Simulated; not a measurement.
# CuO2Ca2Br2, r2SCAN +U: a self-consistent calculation at fixed positions

Program: an electronic-structure code (development build), plane waves with its own PAW datasets. The cell is strained, with displaced atoms. It was generated, and needn't be a real material.

## Input

Lengths are in Å, energies in eV and positions fractional. Keys for the starting density, mixing and convergence are left out.

```yaml
crystal:
  lattice:
    - [0.065209, 3.627725, 0.047615]
    - [3.778047, 0.065209, -0.040405]
    - [2.011635, 1.7404, -8.813971]
  atoms:
    - { symbol: Cu, position: [0.015728, 0.971081, 0.004906] }
    - { symbol: O, position: [0.474456, 0.013557, 0.9962] }
    - { symbol: O, position: [0.9939, 0.539147, 0.990319] }
    - { symbol: Ca, position: [0.409897, 0.392398, 0.187991] }
    - { symbol: Ca, position: [0.563529, 0.600193, 0.816931] }
    - { symbol: Br, position: [0.149018, 0.164483, 0.659584] }
    - { symbol: Br, position: [0.830999, 0.817026, 0.327101] }
kpoints:
  mp_grid: { grid: [5, 5, 2], shift: [0.5, 0.5, 0.5] }
magnetization:
  spin_polarized: true
scf:
  occupations: { method: fermi_dirac, width: 0.0277 }
hamiltonian:
  pseudopotentials: { kind: paw }
  xc: r2scan
  hubbard:
    projectors: atomic
    sites: [{ species: Cu, l: d, u: 7.22, j: 0.59 }]
basis:
  ecutwfc: 500
```

## Result

- Free energy: -17004.5830 eV per cell, -2429.2261 eV per atom (its zero depends on the PAW datasets)
- Energy extrapolated to zero smearing: -17004.5806 eV per cell
- Valence electrons: 65
- k-points at the start of the run: 25
- Spin: collinear
- Total spin moment of the cell: about -0.3 μB

Electrons near each atom are the smooth valence density's integral over a sphere (radii in Å: Cu 1.40, O 0.95, Ca 1.40, Br 1.40). The spheres may overlap, only waves up to 11 Å⁻¹ are summed, and the values aren't ionic charges. The spin moments are the program's own, from other spheres that don't overlap.

| Atom | Electrons | Spin moment, μB |
|---|---|---|
| Cu 1 | 20.47 | -0.18 |
| O 2 | 5.86 | -0.03 |
| O 3 | 5.84 | -0.04 |
| Ca 4 | 8.52 | 0.00 |
| Ca 5 | 8.57 | 0.00 |
| Br 6 | 6.21 | 0.00 |
| Br 7 | 6.23 | 0.00 |

Eigenvalues of the Hubbard occupation matrices (spin up; spin down):

- Cu 1 3d: 0.78 0.98 0.99 1.00 1.00; 0.91 0.98 0.99 1.00 1.00

Long-wave Fourier components of the smooth valence density, as its integral over the cell times exp(-iG·r), in electrons:

| h k l | d, Å | Re | Im |
|---|---|---|---|
| 0 0 1 | 8.814 | 30.8 | -0.40 |
| 0 0 2 | 4.407 | 12.6 | -0.23 |
| 0 1 1 | 3.708 | 8.47 | 3.32 |
| 0 1 0 | 3.676 | 8.87 | 3.60 |
| 1 0 0 | 3.569 | 8.34 | -2.83 |
| 1 0 1 | 3.533 | 8.99 | -2.73 |
| 0 1 2 | 3.208 | 9.57 | 1.20 |
| 0 1 -1 | 3.146 | 11.1 | 4.04 |
| 1 0 -1 | 3.121 | 9.35 | -1.77 |
| 1 0 2 | 3.050 | 11.6 | -3.29 |
| 0 0 3 | 2.938 | 18.2 | 0.99 |
| 1 1 1 | 2.663 | 19.9 | 2.56 |
| 0 1 3 | 2.605 | 24.9 | 1.51 |
| 1 -1 0 | 2.570 | 18.8 | -5.26 |

This state isn't known to be the ground state.
